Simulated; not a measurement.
# Sc6In6Ru4, a composed functional: a self-consistent calculation at fixed positions

Program: an electronic-structure code (development build), plane waves with its own PAW datasets. The cell is a known structure type with other elements put in, then strained and with its atoms displaced. It was generated, and needn't be a real material.

## Input

Lengths are in Å, energies in eV and positions fractional. Keys for the starting density, mixing and convergence are left out.

```yaml
crystal:
  lattice:
    - [4.325914, -9.0e-06, 0.000228]
    - [2.162968, -5.267077, -0.000156]
    - [-0.00074, -0.00072, -14.049876]
  atoms:
    - { symbol: Sc, position: [0.139472, 0.712665, 0.750675] }
    - { symbol: Sc, position: [0.858005, 0.281907, 0.253594] }
    - { symbol: In, position: [0.838618, 0.308895, 0.755299] }
    - { symbol: In, position: [0.150467, 0.701582, 0.249909] }
    - { symbol: In, position: [0.124319, 0.755151, 0.963035] }
    - { symbol: In, position: [0.890857, 0.245922, 0.458973] }
    - { symbol: In, position: [0.880336, 0.24242, 0.040581] }
    - { symbol: In, position: [0.121385, 0.757928, 0.541704] }
    - { symbol: Sc, position: [0.419866, 0.167029, 0.893104] }
    - { symbol: Sc, position: [0.591601, 0.835904, 0.39351] }
    - { symbol: Sc, position: [0.580047, 0.839648, 0.107884] }
    - { symbol: Sc, position: [0.413816, 0.157327, 0.614195] }
    - { symbol: Ru, position: [0.713874, 0.576524, 0.90443] }
    - { symbol: Ru, position: [0.27828, 0.425816, 0.403604] }
    - { symbol: Ru, position: [0.281653, 0.431828, 0.097243] }
    - { symbol: Ru, position: [0.729303, 0.572704, 0.59707] }
kpoints:
  mp_grid: { grid: [5, 4, 2], shift: [0.0, 0.0, 0.0] }
magnetization:
  spin_polarized: false
scf:
  occupations: { method: gaussian, width: 0.0302 }
  lower_state_search: "off"
hamiltonian:
  pseudopotentials: { kind: paw }
  xc: { exchange: rpbe, correlation: lda }
basis:
  ecutwfc: 420
```

## Result

- Free energy: -70684.6373 eV per cell, -4417.7898 eV per atom (its zero depends on the PAW datasets)
- Energy extrapolated to zero smearing: -70684.6339 eV per cell
- Valence electrons: 208
- k-points at the start of the run: 22
- Spin: not polarised

Electrons near each atom are the smooth valence density's integral over a sphere (radii in Å: Sc 1.40, In 1.40, Ru 1.40). The spheres may overlap, only waves up to 11 Å⁻¹ are summed, and the values aren't ionic charges.

| Atom | Electrons |
|---|---|
| Sc 1 | 9.46 |
| Sc 2 | 9.46 |
| In 3 | 11.86 |
| In 4 | 11.83 |
| In 5 | 11.99 |
| In 6 | 11.98 |
| In 7 | 11.95 |
| In 8 | 11.96 |
| Sc 9 | 9.49 |
| Sc 10 | 9.48 |
| Sc 11 | 9.49 |
| Sc 12 | 9.46 |
| Ru 13 | 15.39 |
| Ru 14 | 15.38 |
| Ru 15 | 15.38 |
| Ru 16 | 15.36 |

Long-wave Fourier components of the smooth valence density, as its integral over the cell times exp(-iG·r), in electrons:

| h k l | d, Å | Re | Im |
|---|---|---|---|
| 0 0 1 | 14.050 | 0.62 | 0.03 |
| 0 0 2 | 7.025 | 26.1 | 0.39 |
| 0 1 0 | 5.267 | -39.3 | 0.70 |
| 0 1 1 | 4.932 | -2.60 | -0.47 |
| 0 1 -1 | 4.932 | 2.13 | 0.66 |
| 0 0 3 | 4.683 | 1.09 | -0.87 |
| 0 1 2 | 4.214 | 0.78 | 0.04 |
| 0 1 -2 | 4.214 | -2.63 | 1.53 |
| 1 1 0 | 4.002 | 6.74 | -0.05 |
| 1 0 0 | 4.002 | 12.2 | -0.06 |
| 1 0 -1 | 3.849 | 12.0 | 0.90 |
| 1 1 -1 | 3.849 | -11.0 | 1.46 |
| 1 1 1 | 3.849 | 15.4 | -0.03 |
| 1 0 1 | 3.848 | -16.1 | -0.83 |

This state isn't known to be the ground state.
